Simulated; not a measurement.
# Yb2Y2Al4, r2SCAN: a self-consistent calculation at fixed positions

Program: an electronic-structure code (development build), plane waves with its own PAW datasets. The cell is a known structure type with other elements put in, at an estimated volume. It was generated, and needn't be a real material.

## Input

Lengths are in Å, energies in eV and positions fractional. Keys for the starting density, mixing and convergence are left out.

```yaml
crystal:
  lattice:
    - [4.331987, 0.0, 0.0]
    - [2.165993, -5.301596, 0.0]
    - [0.0, 0.0, -7.316835]
  atoms:
    - { symbol: Yb, position: [0.4359, 0.1282, 0.75] }
    - { symbol: Yb, position: [0.5641, 0.8718, 0.25] }
    - { symbol: "Y", position: [0.7144, 0.5712, 0.75] }
    - { symbol: "Y", position: [0.2856, 0.4288, 0.25] }
    - { symbol: Al, position: [0.151, 0.698, 0.946] }
    - { symbol: Al, position: [0.849, 0.302, 0.446] }
    - { symbol: Al, position: [0.849, 0.302, 0.054] }
    - { symbol: Al, position: [0.151, 0.698, 0.554] }
kpoints:
  mp_grid: { grid: [5, 4, 3], shift: [0.5, 0.5, 0.0] }
magnetization:
  spin_polarized: false
scf:
  occupations: { method: fermi_dirac }
  lower_state_search: standard
hamiltonian:
  pseudopotentials: { kind: paw }
  xc: r2scan
basis:
  ecutwfc: 500
```

## Result

- Free energy: -37490.7646 eV per cell, -4686.3456 eV per atom (its zero depends on the PAW datasets)
- Energy extrapolated to zero smearing: -37490.6129 eV per cell
- Valence electrons: 82
- k-points at the start of the run: 20
- Spin: not polarised

Electrons near each atom are the smooth valence density's integral over a sphere (radii in Å: Yb 1.40, Y 1.40, Al 1.40). The spheres may overlap, only waves up to 11 Å⁻¹ are summed, and the values aren't ionic charges.

| Atom | Electrons |
|---|---|
| Yb 1 | 22.07 |
| Yb 2 | 22.07 |
| Y 3 | 9.43 |
| Y 4 | 9.43 |
| Al 5 | 2.24 |
| Al 6 | 2.24 |
| Al 7 | 2.24 |
| Al 8 | 2.24 |

Long-wave Fourier components of the smooth valence density, as its integral over the cell times exp(-iG·r), in electrons:

| h k l | d, Å | Re | Im |
|---|---|---|---|
| 0 1 0 | 5.302 | 11.2 | 0.00 |
| 0 1 1 | 4.293 | 19.9 | 0.00 |
| 0 1 -1 | 4.293 | -19.9 | 0.00 |
| 1 0 0 | 4.010 | -35.1 | 0.00 |
| 1 1 0 | 4.010 | -35.1 | 0.00 |
| 0 0 2 | 3.658 | -46.3 | 0.00 |
| 1 0 1 | 3.517 | 2.82 | 0.00 |
| 1 0 -1 | 3.517 | -2.82 | 0.00 |
| 1 1 1 | 3.517 | -2.82 | 0.00 |
| 1 1 -1 | 3.517 | 2.82 | 0.00 |
| 0 1 2 | 3.011 | -13.8 | 0.00 |
| 0 1 -2 | 3.011 | -13.8 | 0.00 |
| 1 2 0 | 2.739 | -6.30 | 0.00 |
| 1 -1 0 | 2.739 | -6.30 | 0.00 |

This state isn't known to be the ground state.
